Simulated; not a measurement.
# Nb2SeSC, r2SCAN with spin-orbit coupling: a self-consistent calculation at fixed positions

Program: an electronic-structure code (development build), plane waves with its own PAW datasets. The cell is a crystal's, with a point defect. It was generated, and needn't be a real material.

## Input

Lengths are in Å, energies in eV and positions fractional. Keys for the starting density, mixing and convergence are left out.

```yaml
crystal:
  lattice:
    - [3.237207, 0.064325, -0.052364]
    - [-1.562897, 2.842233, 0.011093]
    - [-0.13691, -0.045554, 8.332354]
  atoms:
    - { symbol: Nb, position: [0.326848, 0.671461, 0.144323], spin: 1, spin_axis: [-0.01643, -0.00547, 0.99985] }
    - { symbol: Nb, position: [0.678837, 0.335132, 0.862235], spin: 1, spin_axis: [-0.01643, -0.00547, 0.99985] }
    - { symbol: Se, position: [0.334984, 0.665961, 0.668169] }
    - { symbol: S, position: [0.666687, 0.317316, 0.330844] }
    - { symbol: C, position: [0.9857, 0.989357, 0.996994] }
kpoints:
  mp_grid: { grid: [6, 6, 2], shift: [0.0, 0.0, 0.0] }
magnetization:
  noncollinear: true
  spin_orbit: true
scf:
  occupations: { method: fermi_dirac }
hamiltonian:
  pseudopotentials: { kind: paw_fr }
  xc: r2scan
basis:
  ecutwfc: 500
```

## Result

- Free energy: -15752.8320 eV per cell, -3150.5664 eV per atom (its zero depends on the PAW datasets)
- Energy extrapolated to zero smearing: -15752.8141 eV per cell
- Valence electrons: 52
- k-points at the start of the run: 72
- Spin: spinor wavefunctions, with every site's spin moment under 0.01 μB

Electrons near each atom are the smooth valence density's integral over a sphere (radii in Å: Nb 1.40, Se 1.40, S 1.32, C 1.06). The spheres may overlap, only waves up to 11 Å⁻¹ are summed, and the values aren't ionic charges.

| Atom | Electrons |
|---|---|
| Nb 1 | 11.62 |
| Nb 2 | 11.81 |
| Se 3 | 15.36 |
| S 4 | 5.52 |
| C 5 | 4.05 |

Long-wave Fourier components of the smooth valence density, as its integral over the cell times exp(-iG·r), in electrons:

| h k l | d, Å | Re | Im |
|---|---|---|---|
| 0 0 1 | 8.329 | 8.53 | 8.20 |
| 0 0 2 | 4.164 | -9.21 | -7.40 |
| 0 1 0 | 2.873 | -10.4 | 7.20 |
| 1 0 0 | 2.866 | -10.1 | -6.68 |
| 0 0 3 | 2.776 | 3.95 | 0.61 |
| 1 -1 0 | 2.772 | -11.1 | 7.20 |
| 1 0 -1 | 2.739 | 0.86 | 7.17 |
| 0 1 -1 | 2.724 | 2.70 | 0.44 |
| 0 1 1 | 2.708 | 0.02 | -7.08 |
| 1 0 1 | 2.683 | 2.82 | 0.53 |
| 1 -1 -1 | 2.649 | 2.60 | -0.56 |
| 1 -1 1 | 2.613 | -0.73 | -6.63 |
| 1 0 -2 | 2.399 | 22.4 | 0.32 |
| 0 1 -2 | 2.376 | -11.0 | -6.82 |

This state isn't known to be the ground state.
